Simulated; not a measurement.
# Pb2Sb2O4Cl2, a composed functional: a self-consistent calculation at fixed positions

Program: an electronic-structure code (development build), plane waves with its own PAW datasets. The cell is strained, with displaced atoms. It was generated, and needn't be a real material.

## Input

Lengths are in Å, energies in eV and positions fractional. Keys for the starting density, mixing and convergence are left out.

```yaml
crystal:
  lattice:
    - [5.615676, -0.015507, -0.007961]
    - [2.824782, -6.18235, 0.044205]
    - [0.007741, 0.042878, -5.451274]
  atoms:
    - { symbol: Pb, position: [0.372516, 0.282286, 0.741533] }
    - { symbol: Pb, position: [0.597356, 0.786665, 0.247496] }
    - { symbol: Sb, position: [0.098544, 0.837664, 0.720496] }
    - { symbol: Sb, position: [0.945538, 0.132003, 0.275567] }
    - { symbol: O, position: [0.256312, 0.960281, 0.003265] }
    - { symbol: O, position: [0.772326, 0.030294, 0.525431] }
    - { symbol: O, position: [0.779604, 0.001976, 0.974684] }
    - { symbol: O, position: [0.258559, 0.958959, 0.465089] }
    - { symbol: Cl, position: [0.686937, 0.550249, 0.8133] }
    - { symbol: Cl, position: [0.207964, 0.514926, 0.237318] }
kpoints:
  mp_grid: { grid: [3, 2, 2], shift: [0, 0, 0] }
magnetization:
  spin_polarized: false
scf:
  occupations: { method: fermi_dirac, width: 0.0287 }
hamiltonian:
  pseudopotentials: { kind: paw }
  xc:
    exchange: pbe
    correlation: pbe
    exx: { coeff: 0.175, omega: 0.179 }
basis:
  ecutwfc: 420
```

## Result

The hybrid ran on the mesh above. Its free energy and density were then corrected to a 4×3×4 mesh, by adding the change that a PBE run showed between the two meshes.

- Free energy: -41222.3811 eV per cell, -4122.2381 eV per atom (its zero depends on the PAW datasets)
- Valence electrons: 96
- k-points at the start of the run: 8
- Spin: not polarised

Electrons near each atom are the smooth valence density's integral over a sphere (radii in Å: Pb 1.40, Sb 1.40, O 0.95, Cl 1.28). The spheres may overlap, only waves up to 11 Å⁻¹ are summed, and the values aren't ionic charges.

| Atom | Electrons |
|---|---|
| Pb 1 | 11.71 |
| Pb 2 | 12.00 |
| Sb 3 | 13.27 |
| Sb 4 | 13.38 |
| O 5 | 5.71 |
| O 6 | 5.79 |
| O 7 | 5.64 |
| O 8 | 5.87 |
| Cl 9 | 6.23 |
| Cl 10 | 6.21 |

Long-wave Fourier components of the smooth valence density, as its integral over the cell times exp(-iG·r), in electrons:

| h k l | d, Å | Re | Im |
|---|---|---|---|
| 0 1 0 | 6.174 | 25.9 | 5.62 |
| 0 0 1 | 5.451 | -1.67 | -0.14 |
| 1 1 0 | 5.122 | 12.0 | 0.54 |
| 1 0 0 | 5.101 | 5.23 | -4.67 |
| 0 1 -1 | 4.118 | -5.18 | 6.41 |
| 0 1 1 | 4.055 | -2.67 | -2.95 |
| 1 0 1 | 3.742 | 6.80 | -0.65 |
| 1 1 -1 | 3.740 | 12.8 | -5.11 |
| 1 1 1 | 3.726 | -19.7 | 1.49 |
| 1 0 -1 | 3.708 | -13.0 | 4.78 |
| 1 2 0 | 3.329 | 23.9 | -3.78 |
| 1 -1 0 | 3.311 | 11.7 | 3.70 |
| 0 2 0 | 3.087 | 4.51 | 5.18 |
| 1 2 -1 | 2.855 | 31.9 | -1.80 |

This state isn't known to be the ground state.
